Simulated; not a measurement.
# NdNi5, PBE: a self-consistent calculation at fixed positions

Program: an electronic-structure code (development build), plane waves with its own PAW datasets. The cell matches entry 1539222 of the Crystallography Open Database, at 1.026 times its volume per atom.

## Input

Lengths are in Å, energies in eV and positions fractional. Keys for the starting density, mixing and convergence are left out.

```yaml
crystal:
  lattice:
    - [4.96836349, 0.0, 0.0]
    - [-2.48418175, 4.30272785, 0.0]
    - [0.0, 0.0, 3.99103011]
  atoms:
    - { symbol: Nd, position: [0.0, 0.0, 0.0] }
    - { symbol: Ni, position: [0.5, 0.0, 0.5] }
    - { symbol: Ni, position: [0.5, 0.5, 0.5] }
    - { symbol: Ni, position: [0.0, 0.5, 0.5] }
    - { symbol: Ni, position: [0.3333, 0.6667, 0.0] }
    - { symbol: Ni, position: [0.6666, 0.3333, 0.0] }
kpoints:
  mp_grid: { grid: [4, 4, 5], shift: [0.0, 0.0, 0.0] }
magnetization:
  spin_polarized: true
scf:
  occupations: { method: methfessel_paxton, width: 0.0589 }
hamiltonian:
  pseudopotentials: { kind: paw }
  xc: pbe
basis:
  ecutwfc: 420
```

## Result

- Free energy: -36531.1705 eV per cell, -6088.5284 eV per atom (its zero depends on the PAW datasets)
- Energy extrapolated to zero smearing: -36531.1711 eV per cell
- Valence electrons: 104
- k-points at the start of the run: 42 (the crystal's symmetry wasn't imposed)
- Spin: collinear
- Total spin moment of the cell: about 1.6 μB

Electrons near each atom are the smooth valence density's integral over a sphere (radii in Å: Nd 1.40, Ni 1.38). The spheres may overlap, only waves up to 11 Å⁻¹ are summed, and the values aren't ionic charges. The spin moments are the program's own, from other spheres that don't overlap.

| Atom | Electrons | Spin moment, μB |
|---|---|---|
| Nd 1 | 11.64 | 3.11 |
| Ni 2 | 17.84 | -0.40 |
| Ni 3 | 17.84 | -0.40 |
| Ni 4 | 17.84 | -0.40 |
| Ni 5 | 17.82 | -0.36 |
| Ni 6 | 17.82 | -0.36 |

Long-wave Fourier components of the smooth valence density, as its integral over the cell times exp(-iG·r), in electrons:

| h k l | d, Å | Re | Im |
|---|---|---|---|
| 1 -1 0 | 4.303 | -21.8 | 0.00 |
| 1 0 0 | 4.303 | -21.8 | 0.00 |
| 0 1 0 | 4.303 | -21.8 | 0.00 |
| 0 0 1 | 3.991 | -6.35 | 0.00 |
| 1 -1 1 | 2.926 | 6.35 | 0.00 |
| 1 -1 -1 | 2.926 | 6.35 | 0.00 |
| 1 0 1 | 2.926 | 6.35 | 0.00 |
| 1 0 -1 | 2.926 | 6.35 | 0.00 |
| 0 1 1 | 2.926 | 6.35 | 0.00 |
| 0 1 -1 | 2.926 | 6.36 | 0.00 |
| 2 -1 0 | 2.484 | 17.1 | 0.02 |
| 1 -2 0 | 2.484 | 17.1 | 0.01 |
| 1 1 0 | 2.484 | 17.1 | 0.01 |
| 2 -2 0 | 2.151 | 25.8 | -0.01 |

This state isn't known to be the ground state. An open f shell has many self-consistent states, and a run often ends in a higher one.
